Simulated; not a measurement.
# Cu2Na2Te2, PBE: a self-consistent calculation at fixed positions

Program: an electronic-structure code (development build), plane waves with its own PAW datasets. The cell is strained, with displaced atoms. It was generated, and needn't be a real material.

## Input

Lengths are in Å, energies in eV and positions fractional. Keys for the starting density, mixing and convergence are left out.

```yaml
crystal:
  lattice:
    - [4.395983, -0.042212, 0.013052]
    - [-0.042212, 4.438349, -0.025695]
    - [0.021188, -0.04171, 7.111833]
  atoms:
    - { symbol: Cu, position: [0.692781, 0.266457, 0.445588] }
    - { symbol: Cu, position: [0.205737, 0.769572, 0.538921] }
    - { symbol: Na, position: [0.226101, 0.231271, 0.154154] }
    - { symbol: Na, position: [0.784493, 0.845491, 0.860793] }
    - { symbol: Te, position: [0.220558, 0.283672, 0.68635] }
    - { symbol: Te, position: [0.666889, 0.697719, 0.301485] }
kpoints:
  mp_grid: { grid: [4, 4, 3], shift: [0.0, 0.5, 0.0] }
magnetization:
  spin_polarized: false
scf:
  occupations: { method: fermi_dirac }
  lower_state_search: "off"
hamiltonian:
  pseudopotentials: { kind: paw }
  xc: pbe
basis:
  ecutwfc: 420
```

## Result

- Free energy: -30184.5335 eV per cell, -5030.7556 eV per atom (its zero depends on the PAW datasets)
- Energy extrapolated to zero smearing: -30184.5331 eV per cell
- Valence electrons: 88
- k-points at the start of the run: 24
- Spin: not polarised

Electrons near each atom are the smooth valence density's integral over a sphere (radii in Å: Cu 1.40, Na 1.40, Te 1.40). The spheres may overlap, only waves up to 11 Å⁻¹ are summed, and the values aren't ionic charges.

| Atom | Electrons |
|---|---|
| Cu 1 | 18.81 |
| Cu 2 | 18.68 |
| Na 3 | 8.26 |
| Na 4 | 8.23 |
| Te 5 | 14.29 |
| Te 6 | 14.40 |

Long-wave Fourier components of the smooth valence density, as the integral over the cell of the density times exp(-iG·r), in electrons:

| h k l | d, Å | Re | Im |
|---|---|---|---|
| 0 0 1 | 7.111 | -34.6 | -2.54 |
| 0 1 0 | 4.438 | -1.11 | -1.69 |
| 1 0 0 | 4.395 | -2.38 | -1.94 |
| 0 1 -1 | 3.784 | 4.16 | -4.51 |
| 1 0 1 | 3.748 | 20.3 | 12.9 |
| 0 1 1 | 3.745 | 5.32 | 4.96 |
| 1 0 -1 | 3.729 | -13.1 | -7.93 |
| 0 0 2 | 3.556 | 5.79 | 1.65 |
| 1 -1 0 | 3.153 | 4.73 | -4.06 |
| 1 1 0 | 3.093 | 1.82 | 2.12 |
| 1 -1 1 | 2.896 | 22.4 | 10.9 |
| 1 -1 -1 | 2.869 | 30.4 | 11.6 |
| 1 1 -1 | 2.841 | -16.7 | 0.69 |
| 1 1 1 | 2.833 | -38.6 | -3.51 |

This state isn't known to be the ground state.
